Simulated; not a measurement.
# SnH6K2O5, r2SCAN: a self-consistent calculation at fixed positions

Program: an electronic-structure code (development build), plane waves with its own PAW datasets. The cell is a crystal's, with a point defect. It was generated, and needn't be a real material.

## Input

Lengths are in Å, energies in eV and positions fractional. Keys for the starting density, mixing and convergence are left out.

```yaml
crystal:
  lattice:
    - [3.39562, 1.999486, 4.182028]
    - [-3.153997, 1.85022, 4.062996]
    - [-0.008456, -3.985872, 4.182707]
  atoms:
    - { symbol: Sn, position: [0.990964, 0.002202, 0.990975] }
    - { symbol: H, position: [0.250237, 0.354959, 0.769203] }
    - { symbol: H, position: [0.7865, 0.23463, 0.362986] }
    - { symbol: H, position: [0.361865, 0.794127, 0.247846] }
    - { symbol: H, position: [0.76893, 0.661879, 0.200154] }
    - { symbol: H, position: [0.218083, 0.745784, 0.649812] }
    - { symbol: H, position: [0.633287, 0.197261, 0.757186] }
    - { symbol: K, position: [0.281731, 0.298823, 0.291638] }
    - { symbol: K, position: [0.744999, 0.721675, 0.712326] }
    - { symbol: O, position: [0.278919, 0.194881, 0.783542] }
    - { symbol: O, position: [0.809648, 0.280473, 0.189385] }
    - { symbol: O, position: [0.718642, 0.804321, 0.223614] }
    - { symbol: O, position: [0.216196, 0.697012, 0.823982] }
    - { symbol: O, position: [0.800737, 0.209888, 0.69184] }
kpoints:
  mp_grid: { grid: [4, 4, 4], shift: [0.5, 0.0, 0.5] }
magnetization:
  spin_polarized: false
scf:
  occupations: { method: fermi_dirac }
  lower_state_search: "off"
hamiltonian:
  pseudopotentials: { kind: paw }
  xc: r2scan
total_charge: -1
basis:
  ecutwfc: 500
```

## Result

- Free energy: -12055.7302 eV per cell, -861.1236 eV per atom (its zero depends on the PAW datasets)
- Energy extrapolated to zero smearing: -12055.6938 eV per cell
- Valence electrons: 69
- k-points at the start of the run: 32
- Spin: not polarised

Electrons near each atom are the smooth valence density's integral over a sphere (radii in Å: Sn 1.40, H 0.66, K 1.40, O 0.95). The spheres may overlap, only waves up to 11 Å⁻¹ are summed, and the values aren't ionic charges.

| Atom | Electrons |
|---|---|
| Sn 1 | 12.65 |
| H 2 | 1.56 |
| H 3 | 1.15 |
| H 4 | 0.58 |
| H 5 | 1.73 |
| H 6 | 1.10 |
| H 7 | 1.13 |
| K 8 | 7.86 |
| K 9 | 7.88 |
| O 10 | 6.05 |
| O 11 | 5.96 |
| O 12 | 6.07 |
| O 13 | 5.91 |
| O 14 | 5.92 |

Long-wave Fourier components of the smooth valence density, as its integral over the cell times exp(-iG·r), in electrons:

| h k l | d, Å | Re | Im |
|---|---|---|---|
| 0 0 1 | 5.380 | 11.9 | 5.36 |
| 1 0 0 | 5.328 | 11.7 | 5.49 |
| 0 1 0 | 5.036 | 9.71 | -5.07 |
| 1 0 1 | 4.257 | 14.3 | 0.68 |
| 1 1 0 | 4.232 | 3.20 | 1.62 |
| 0 1 1 | 4.205 | 4.76 | 3.80 |
| 1 1 1 | 4.140 | 10.5 | 4.71 |
| 1 0 -1 | 3.442 | 5.61 | -3.86 |
| 0 1 -1 | 3.308 | 12.3 | 0.34 |
| 1 -1 0 | 3.271 | 12.8 | 4.57 |
| 1 1 -1 | 2.858 | 10.1 | -3.60 |
| 1 -1 -1 | 2.826 | 1.62 | 2.71 |
| 1 1 2 | 2.774 | 9.97 | -1.91 |
| 2 1 1 | 2.767 | 8.92 | -1.12 |

This state isn't known to be the ground state.
